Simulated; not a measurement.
# Ru5Sr, LDA: a self-consistent calculation at fixed positions

Program: an electronic-structure code (development build), plane waves with its own PAW datasets. The cell is a known structure type with other elements put in, then strained and with its atoms displaced. It was generated, and needn't be a real material.

## Input

Lengths are in Å, energies in eV and positions fractional. Keys for the starting density, mixing and convergence are left out.

```yaml
crystal:
  lattice:
    - [2.873598, 4.948141, -0.029415]
    - [-2.761772, 4.883578, -0.08242]
    - [0.043258, -0.052695, 4.310303]
  atoms:
    - { symbol: Ru, position: [0.29205, 0.37424, 0.013351] }
    - { symbol: Ru, position: [0.683676, 0.637464, 0.010804] }
    - { symbol: Ru, position: [0.524445, 0.468521, 0.517141] }
    - { symbol: Ru, position: [0.515682, 0.001672, 0.473487] }
    - { symbol: Ru, position: [0.03126, 0.490814, 0.504372] }
    - { symbol: Sr, position: [0.002584, 0.978056, 0.955551] }
kpoints:
  mp_grid: { grid: [4, 4, 4], shift: [0.0, 0.0, 0.0] }
magnetization:
  spin_polarized: false
scf:
  occupations: { method: fermi_dirac, width: 0.0778 }
  lower_state_search: "off"
hamiltonian:
  pseudopotentials: { kind: paw }
  xc: lda
basis:
  ecutwfc: 420
```

## Result

- Free energy: -32231.0121 eV per cell, -5371.8354 eV per atom (its zero depends on the PAW datasets)
- Energy extrapolated to zero smearing: -32230.8965 eV per cell
- Valence electrons: 90
- k-points at the start of the run: 36
- Spin: not polarised

Electrons near each atom are the smooth valence density's integral over a sphere (radii in Å: Ru 1.40, Sr 1.40). The spheres may overlap, only waves up to 11 Å⁻¹ are summed, and the values aren't ionic charges.

| Atom | Electrons |
|---|---|
| Ru 1 | 15.10 |
| Ru 2 | 14.95 |
| Ru 3 | 15.00 |
| Ru 4 | 14.94 |
| Ru 5 | 15.11 |
| Sr 6 | 8.10 |

Long-wave Fourier components of the smooth valence density, as its integral over the cell times exp(-iG·r), in electrons:

| h k l | d, Å | Re | Im |
|---|---|---|---|
| 1 0 0 | 4.937 | -14.6 | -0.06 |
| 1 1 0 | 4.914 | -18.0 | 4.21 |
| 0 1 0 | 4.839 | -23.2 | -1.82 |
| 0 0 1 | 4.309 | -5.85 | -0.44 |
| 1 1 -1 | 3.279 | 5.29 | -7.51 |
| 0 1 -1 | 3.265 | 1.15 | 4.56 |
| 1 0 1 | 3.255 | 8.04 | 1.66 |
| 1 0 -1 | 3.238 | 8.22 | -3.92 |
| 1 1 1 | 3.202 | 5.23 | 1.83 |
| 0 1 1 | 3.173 | 0.95 | 3.22 |
| 2 1 0 | 2.861 | 13.5 | 4.71 |
| 1 -1 0 | 2.817 | 11.3 | 1.23 |
| 1 2 0 | 2.804 | 12.6 | -0.68 |
| 2 0 0 | 2.469 | 13.7 | -8.85 |

This state isn't known to be the ground state.
